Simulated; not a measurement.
# AuIn2, r2SCAN with spin-orbit coupling: a self-consistent calculation at fixed positions

Program: an electronic-structure code (development build), plane waves with its own PAW datasets. The cell is strained, with displaced atoms. It was generated, and needn't be a real material.

## Input

Lengths are in Å, energies in eV and positions fractional. Keys for the starting density, mixing and convergence are left out.

```yaml
crystal:
  lattice:
    - [-0.086824, 3.310824, 3.257383]
    - [3.171285, 0.021201, 3.149358]
    - [3.200256, 3.23177, -0.00777]
  atoms:
    - { symbol: Au, position: [0.051073, 0.96653, 0.028382] }
    - { symbol: In, position: [0.23251, 0.261593, 0.232085] }
    - { symbol: In, position: [0.782252, 0.725396, 0.739144] }
kpoints:
  mp_grid: { grid: [5, 5, 5], shift: [0.5, 0.5, 0.0] }
magnetization:
  noncollinear: true
  spin_orbit: true
scf:
  occupations: { method: cold, width: 0.0119 }
hamiltonian:
  pseudopotentials: { kind: paw_fr }
  xc: r2scan
basis:
  ecutwfc: 500
```

## Result

- Free energy: -24343.3921 eV per cell, -8114.4640 eV per atom (its zero depends on the PAW datasets)
- Energy extrapolated to zero smearing: -24343.3921 eV per cell
- Valence electrons: 45
- k-points at the start of the run: 63
- Spin: spinor wavefunctions, with every site's spin moment under 0.01 μB

Electrons near each atom are the smooth valence density's integral over a sphere (radii in Å: Au 1.40, In 1.40). The spheres may overlap, only waves up to 11 Å⁻¹ are summed, and the values aren't ionic charges.

| Atom | Electrons |
|---|---|
| Au 1 | 18.12 |
| In 2 | 11.59 |
| In 3 | 11.51 |

Long-wave Fourier components of the smooth valence density, as its integral over the cell times exp(-iG·r), in electrons:

| h k l | d, Å | Re | Im |
|---|---|---|---|
| 1 0 0 | 3.838 | 16.1 | -4.56 |
| 0 0 1 | 3.716 | 13.9 | -2.42 |
| 1 1 1 | 3.702 | 12.0 | -4.03 |
| 0 1 0 | 3.670 | 11.3 | 2.78 |
| 1 0 1 | 3.259 | -4.88 | -6.71 |
| 0 1 1 | 3.227 | -3.38 | -1.70 |
| 1 1 0 | 3.205 | -3.61 | -1.28 |
| 2 1 1 | 2.321 | 18.4 | -4.57 |
| 1 0 -1 | 2.316 | 20.0 | -2.79 |
| 1 -1 0 | 2.313 | 18.6 | -5.37 |
| 1 1 2 | 2.274 | 18.6 | -1.88 |
| 0 1 -1 | 2.251 | 18.7 | 2.63 |
| 1 2 1 | 2.235 | 19.1 | 0.73 |
| 2 0 1 | 1.994 | 1.54 | -5.08 |

This state isn't known to be the ground state.
